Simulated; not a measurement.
# O6V4, r2SCAN: a self-consistent calculation at fixed positions

Program: an electronic-structure code (development build), plane waves with its own PAW datasets. The cell is strained, with displaced atoms. It was generated, and needn't be a real material. It carries a charge of -1 e.

## Input

Lengths are in Å, energies in eV and positions fractional. Keys for the starting density, mixing and convergence are left out.

```yaml
crystal:
  lattice:
    - [4.32907918, 2.4997775, -0.00085221]
    - [4.34451977, -2.52632471, 0.01094735]
    - [5.61368586, -0.00623654, -4.67212299]
  atoms:
    - { symbol: O, position: [0.20877608, 0.4993811, 0.24296794] }
    - { symbol: O, position: [0.49162148, 0.80688038, 0.26313539] }
    - { symbol: O, position: [0.81288054, 0.49258737, 0.75094512] }
    - { symbol: O, position: [0.4958638, 0.18893776, 0.7454412] }
    - { symbol: O, position: [0.18449839, 0.81109173, 0.75275904] }
    - { symbol: O, position: [0.81404952, 0.20516754, 0.23796898] }
    - { symbol: V, position: [0.77320511, 0.76972797, 0.9533492] }
    - { symbol: V, position: [0.23387091, 0.23282874, 0.54448204] }
    - { symbol: V, position: [0.2141083, 0.2265793, 0.05308289] }
    - { symbol: V, position: [0.76435829, 0.77707379, 0.45875893] }
kpoints:
  mp_grid: { grid: [5, 5, 4], shift: [0.0, 0.0, 0.5] }
magnetization:
  spin_polarized: false
scf:
  occupations: { method: fermi_dirac }
  lower_state_search: "off"
hamiltonian:
  pseudopotentials: { kind: paw }
  xc: r2scan
total_charge: -1
basis:
  ecutwfc: 500
```

## Result

- Free energy: -15065.3614 eV per cell, -1506.5361 eV per atom (its zero depends on the PAW datasets)
- Energy extrapolated to zero smearing: -15065.2612 eV per cell
- Valence electrons: 89
- k-points at the start of the run: 50
- Spin: not polarised

Electrons near each atom are the smooth valence density's integral over a sphere (radii in Å: O 0.95, V 1.40). The spheres may overlap, only waves up to 11 Å⁻¹ are summed, and the values aren't ionic charges.

| Atom | Electrons |
|---|---|
| O 1 | 5.80 |
| O 2 | 5.76 |
| O 3 | 5.82 |
| O 4 | 5.77 |
| O 5 | 6.27 |
| O 6 | 6.34 |
| V 7 | 14.31 |
| V 8 | 14.30 |
| V 9 | 14.61 |
| V 10 | 14.11 |

Long-wave Fourier components of the smooth valence density, as the integral over the cell of the density times exp(-iG·r), in electrons:

| h k l | d, Å | Re | Im |
|---|---|---|---|
| 0 0 1 | 4.679 | -0.11 | -0.17 |
| 1 1 1 | 4.185 | 0.01 | -1.83 |
| 0 1 1 | 4.136 | -0.96 | -0.01 |
| 1 0 1 | 4.127 | 1.14 | 0.72 |
| 0 1 0 | 3.741 | 2.15 | -0.40 |
| 1 0 0 | 3.713 | 2.50 | -0.45 |
| 1 1 2 | 3.627 | -37.7 | 0.49 |
| 1 1 0 | 2.778 | -27.4 | -0.82 |
| 1 0 2 | 2.709 | -10.6 | -0.08 |
| 0 1 2 | 2.704 | -12.3 | 1.18 |
| 1 -1 0 | 2.513 | 17.4 | 0.77 |
| 1 2 2 | 2.511 | -6.00 | -0.14 |
| 2 1 2 | 2.498 | -8.04 | 0.23 |
| 0 1 -1 | 2.385 | 0.15 | -0.54 |

This state isn't known to be the ground state.
